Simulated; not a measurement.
# CoZn, r2SCAN: a self-consistent calculation at fixed positions

Program: an electronic-structure code (development build), plane waves with its own PAW datasets. The system is an isolated atom, molecule or cluster in a periodic box.

## Input

Lengths are in Å, energies in eV and positions fractional. Keys for the starting density, mixing and convergence are left out.

```yaml
crystal:
  lattice:
    - [12.359206, 0.0, 0.0]
    - [0.0, 11.498399, 0.0]
    - [0.0, 0.0, 13.782803]
  atoms:
    - { symbol: Co, position: [0.023652, 0.965476, 0.105196] }
    - { symbol: Zn, position: [0.145767, 0.867578, 0.308415] }
kpoints:
  mp_grid: { grid: [1, 1, 1], shift: [0.0, 0.0, 0.0] }
magnetization:
  spin_polarized: false
scf:
  occupations: { method: fermi_dirac }
  lower_state_search: "off"
hamiltonian:
  pseudopotentials: { kind: paw }
  xc: r2scan
basis:
  ecutwfc: 500
```

## Result

- Free energy: -8448.6245 eV per cell, -4224.3122 eV per atom (its zero depends on the PAW datasets)
- Energy extrapolated to zero smearing: -8448.4155 eV per cell
- Valence electrons: 29
- k-points at the start of the run: 1
- Spin: not polarised

Electrons near each atom are the smooth valence density's integral over a sphere (radii in Å: Co 1.39, Zn 1.40). The spheres may overlap, only waves up to 11 Å⁻¹ are summed, and the values aren't ionic charges.

| Atom | Electrons |
|---|---|
| Co 1 | 15.76 |
| Zn 2 | 10.80 |

Long-wave Fourier components of the smooth valence density, as its integral over the cell times exp(-iG·r), in electrons:

| h k l | d, Å | Re | Im |
|---|---|---|---|
| 0 0 1 | 13.783 | 8.99 | -21.2 |
| 1 0 0 | 12.359 | 23.5 | -11.7 |
| 0 1 0 | 11.498 | 24.0 | 12.1 |
| 1 0 1 | 9.202 | 0.34 | -15.1 |
| 1 0 -1 | 9.202 | 20.2 | 17.8 |
| 0 1 1 | 8.829 | 19.8 | -17.2 |
| 0 1 -1 | 8.829 | -0.19 | 16.7 |
| 1 1 0 | 8.418 | 27.4 | 0.16 |
| 1 -1 0 | 8.418 | 13.2 | -16.9 |
| 1 1 1 | 7.184 | 8.38 | -18.9 |
| 1 1 -1 | 7.184 | 8.78 | 21.3 |
| 1 -1 1 | 7.184 | -1.25 | -7.95 |
| 1 -1 -1 | 7.184 | 26.1 | 6.73 |
| 0 0 2 | 6.891 | -4.31 | -8.02 |

This state isn't known to be the ground state.
